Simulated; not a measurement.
# CaH6Zr, r2SCAN: a self-consistent calculation at fixed positions

Program: an electronic-structure code (development build), plane waves with its own PAW datasets. The cell is a known structure type with other elements put in, then strained and with its atoms displaced. It was generated, and needn't be a real material.

## Input

Lengths are in Å, energies in eV and positions fractional. Keys for the starting density, mixing and convergence are left out.

```yaml
crystal:
  lattice:
    - [2.64385, 1.516953, 4.247658]
    - [-2.72163, 1.578755, 4.273438]
    - [-2.629217, -4.507152, -0.024416]
  atoms:
    - { symbol: Ca, position: [0.010577, 0.490227, 0.495586] }
    - { symbol: H, position: [0.468385, 0.731922, 0.212617] }
    - { symbol: H, position: [0.959322, 0.249796, 0.738539] }
    - { symbol: H, position: [0.93989, 0.244161, 0.214837] }
    - { symbol: H, position: [0.49664, 0.294078, 0.724439] }
    - { symbol: H, position: [0.048006, 0.771926, 0.761013] }
    - { symbol: H, position: [0.044551, 0.775549, 0.280502] }
    - { symbol: Zr, position: [0.966438, 0.02457, 0.990361] }
kpoints:
  mp_grid: { grid: [5, 4, 4], shift: [0.5, 0.0, 0.5] }
magnetization:
  spin_polarized: false
scf:
  occupations: { method: cold, width: 0.0222 }
  lower_state_search: "off"
hamiltonian:
  pseudopotentials: { kind: paw }
  xc: r2scan
basis:
  ecutwfc: 500
```

## Result

- Free energy: -6110.6782 eV per cell, -763.8348 eV per atom (its zero depends on the PAW datasets)
- Energy extrapolated to zero smearing: -6110.6782 eV per cell
- Valence electrons: 28
- k-points at the start of the run: 40
- Spin: not polarised

Electrons near each atom are the smooth valence density's integral over a sphere (radii in Å: Ca 1.40, H 0.66, Zr 1.40). The spheres may overlap, only waves up to 11 Å⁻¹ are summed, and the values aren't ionic charges.

| Atom | Electrons |
|---|---|
| Ca 1 | 8.71 |
| H 2 | 0.72 |
| H 3 | 0.78 |
| H 4 | 0.83 |
| H 5 | 0.80 |
| H 6 | 0.74 |
| H 7 | 0.78 |
| Zr 8 | 10.24 |

Long-wave Fourier components of the smooth valence density, as its integral over the cell times exp(-iG·r), in electrons:

| h k l | d, Å | Re | Im |
|---|---|---|---|
| 0 1 0 | 4.405 | 0.65 | -1.63 |
| 1 0 -1 | 4.303 | 0.68 | 1.80 |
| 0 0 1 | 4.252 | 0.79 | 0.33 |
| 1 1 0 | 4.247 | 2.85 | 0.40 |
| 1 0 0 | 3.735 | 15.3 | 0.84 |
| 1 1 -1 | 3.724 | 15.4 | -0.72 |
| 0 1 1 | 3.714 | 15.4 | -0.17 |
| 1 -1 -1 | 2.682 | 8.31 | 0.90 |
| 0 1 -1 | 2.661 | 8.48 | -0.64 |
| 1 2 0 | 2.651 | 8.78 | 0.04 |
| 2 1 -1 | 2.614 | 8.38 | 0.73 |
| 1 0 -2 | 2.609 | 8.25 | -0.61 |
| 1 1 1 | 2.587 | 8.55 | 0.07 |
| 1 -1 0 | 2.288 | -0.88 | 2.00 |

This state isn't known to be the ground state.
